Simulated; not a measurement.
# Mg4Cu2Ce2RuSr2H6, PBE: a self-consistent calculation at fixed positions

Program: an electronic-structure code (development build), plane waves with its own PAW datasets. The cell is a stack of two films. It was generated, and needn't be a real material.

## Input

Lengths are in Å, energies in eV and positions fractional. Keys for the starting density, mixing and convergence are left out.

```yaml
crystal:
  lattice:
    - [5.249727, -0.002122, 0.000869]
    - [2.623026, 4.541977, 0.000298]
    - [0.002211, -0.0004, 13.351047]
  atoms:
    - { symbol: Mg, position: [0.690377, 0.884602, 0.173103] }
    - { symbol: Mg, position: [0.964546, 0.213287, 0.501673] }
    - { symbol: Mg, position: [0.034559, 0.160257, 0.043358] }
    - { symbol: Mg, position: [0.354527, 0.567913, 0.33795] }
    - { symbol: Cu, position: [0.980061, 0.213583, 0.273959] }
    - { symbol: Cu, position: [0.39811, 0.521512, 0.571775] }
    - { symbol: Ce, position: [0.350322, 0.552146, 0.119043] }
    - { symbol: Ce, position: [0.735874, 0.870941, 0.426999] }
    - { symbol: Ru, position: [0.085974, 0.137095, 0.791221] }
    - { symbol: Sr, position: [0.374033, 0.497211, 0.880287] }
    - { symbol: Sr, position: [0.741656, 0.807553, 0.710367] }
    - { symbol: H, position: [0.898198, 0.454157, 0.870267] }
    - { symbol: H, position: [0.379205, 0.975241, 0.869908] }
    - { symbol: H, position: [0.184274, 0.875947, 0.721752] }
    - { symbol: H, position: [0.730947, 0.314445, 0.723389] }
    - { symbol: H, position: [0.226401, 0.324061, 0.717702] }
    - { symbol: H, position: [0.870925, 0.007072, 0.858472] }
kpoints:
  mp_grid: { grid: [4, 4, 2], shift: [0.5, 0.0, 0.0] }
magnetization:
  spin_polarized: false
scf:
  occupations: { method: fermi_dirac }
  lower_state_search: "off"
hamiltonian:
  pseudopotentials: { kind: paw }
  xc: pbe
basis:
  ecutwfc: 420
```

## Result

- Free energy: -47157.9738 eV per cell, -2773.9985 eV per atom (its zero depends on the PAW datasets)
- Energy extrapolated to zero smearing: -47157.5700 eV per cell
- Valence electrons: 144
- k-points at the start of the run: 16
- Spin: not polarised

Electrons near each atom are the smooth valence density's integral over a sphere (radii in Å: Mg 1.40, Cu 1.40, Ce 1.40, Ru 1.40, Sr 1.40, H 0.66). The spheres may overlap, only waves up to 11 Å⁻¹ are summed, and the values aren't ionic charges.

| Atom | Electrons |
|---|---|
| Mg 1 | 8.91 |
| Mg 2 | 8.93 |
| Mg 3 | 8.89 |
| Mg 4 | 8.94 |
| Cu 5 | 18.14 |
| Cu 6 | 18.12 |
| Ce 7 | 9.47 |
| Ce 8 | 9.36 |
| Ru 9 | 15.60 |
| Sr 10 | 8.08 |
| Sr 11 | 8.05 |
| H 12 | 0.66 |
| H 13 | 0.68 |
| H 14 | 0.78 |
| H 15 | 0.64 |
| H 16 | 0.65 |
| H 17 | 0.65 |

Long-wave Fourier components of the smooth valence density, as its integral over the cell times exp(-iG·r), in electrons:

| h k l | d, Å | Re | Im |
|---|---|---|---|
| 0 0 1 | 13.351 | -12.4 | -6.69 |
| 0 0 2 | 6.676 | -14.1 | -1.73 |
| 1 0 0 | 4.547 | 13.2 | -10.1 |
| 1 1 0 | 4.544 | 27.9 | -12.9 |
| 0 1 0 | 4.543 | -4.91 | -16.9 |
| 0 0 3 | 4.450 | -14.5 | 3.10 |
| 1 0 1 | 4.305 | 17.4 | -11.0 |
| 1 0 -1 | 4.304 | -2.04 | 1.63 |
| 1 1 1 | 4.302 | -9.79 | -8.67 |
| 1 1 -1 | 4.301 | -5.97 | -5.19 |
| 0 1 -1 | 4.301 | 14.1 | -1.93 |
| 0 1 1 | 4.301 | 8.54 | -6.76 |
| 1 0 2 | 3.759 | -13.1 | 8.34 |
| 1 0 -2 | 3.758 | -16.4 | -18.4 |

This state isn't known to be the ground state.
